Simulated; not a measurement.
# Ge2AgAuBa, r2SCAN: a self-consistent calculation at fixed positions

Program: an electronic-structure code (development build), plane waves with its own PAW datasets. The cell is a crystal's, with a point defect. It was generated, and needn't be a real material.

## Input

Lengths are in Å, energies in eV and positions fractional. Keys for the starting density, mixing and convergence are left out.

```yaml
crystal:
  lattice:
    - [-0.025962, 4.567639, -0.008731]
    - [4.570633, -0.025962, 0.011566]
    - [2.258837, 2.281028, -5.345709]
  atoms:
    - { symbol: Ge, position: [0.369566, 0.415267, 0.222146] }
    - { symbol: Ge, position: [0.625404, 0.613022, 0.766594] }
    - { symbol: Ag, position: [0.756293, 0.274178, 0.478084] }
    - { symbol: Au, position: [0.235736, 0.739278, 0.508897] }
    - { symbol: Ba, position: [0.013475, 0.02442, 0.97688] }
kpoints:
  mp_grid: { grid: [4, 4, 4], shift: [0.0, 0.0, 0.5] }
magnetization:
  spin_polarized: false
scf:
  occupations: { method: fermi_dirac }
  lower_state_search: "off"
hamiltonian:
  pseudopotentials: { kind: paw }
  xc: r2scan
basis:
  ecutwfc: 500
```

## Result

- Free energy: -35339.7274 eV per cell, -7067.9455 eV per atom (its zero depends on the PAW datasets)
- Energy extrapolated to zero smearing: -35339.6878 eV per cell
- Valence electrons: 76
- k-points at the start of the run: 32
- Spin: not polarised

Electrons near each atom are the smooth valence density's integral over a sphere (radii in Å: Ge 1.40, Ag 1.40, Au 1.40, Ba 1.40). The spheres may overlap, only waves up to 11 Å⁻¹ are summed, and the values aren't ionic charges.

| Atom | Electrons |
|---|---|
| Ge 1 | 13.00 |
| Ge 2 | 13.02 |
| Ag 3 | 18.11 |
| Au 4 | 17.89 |
| Ba 5 | 7.38 |

Long-wave Fourier components of the smooth valence density, as its integral over the cell times exp(-iG·r), in electrons:

| h k l | d, Å | Re | Im |
|---|---|---|---|
| 0 0 1 | 5.347 | -22.4 | -0.25 |
| 0 1 0 | 4.210 | -16.3 | 0.40 |
| 1 0 1 | 4.206 | -11.9 | -1.08 |
| 0 1 1 | 4.195 | -9.78 | 1.33 |
| 1 0 0 | 4.195 | -8.36 | -0.13 |
| 1 -1 0 | 3.249 | -2.16 | 0.57 |
| 1 1 1 | 3.212 | -1.74 | -1.65 |
| 0 1 -1 | 2.818 | 16.2 | -1.38 |
| 1 0 2 | 2.815 | 8.53 | 2.01 |
| 1 0 -1 | 2.805 | 10.6 | -1.81 |
| 0 1 2 | 2.804 | 16.4 | -0.70 |
| 1 -1 1 | 2.784 | 31.2 | 4.02 |
| 1 -1 -1 | 2.769 | 24.8 | 0.28 |
| 1 1 0 | 2.755 | 27.7 | -1.42 |

This state isn't known to be the ground state.
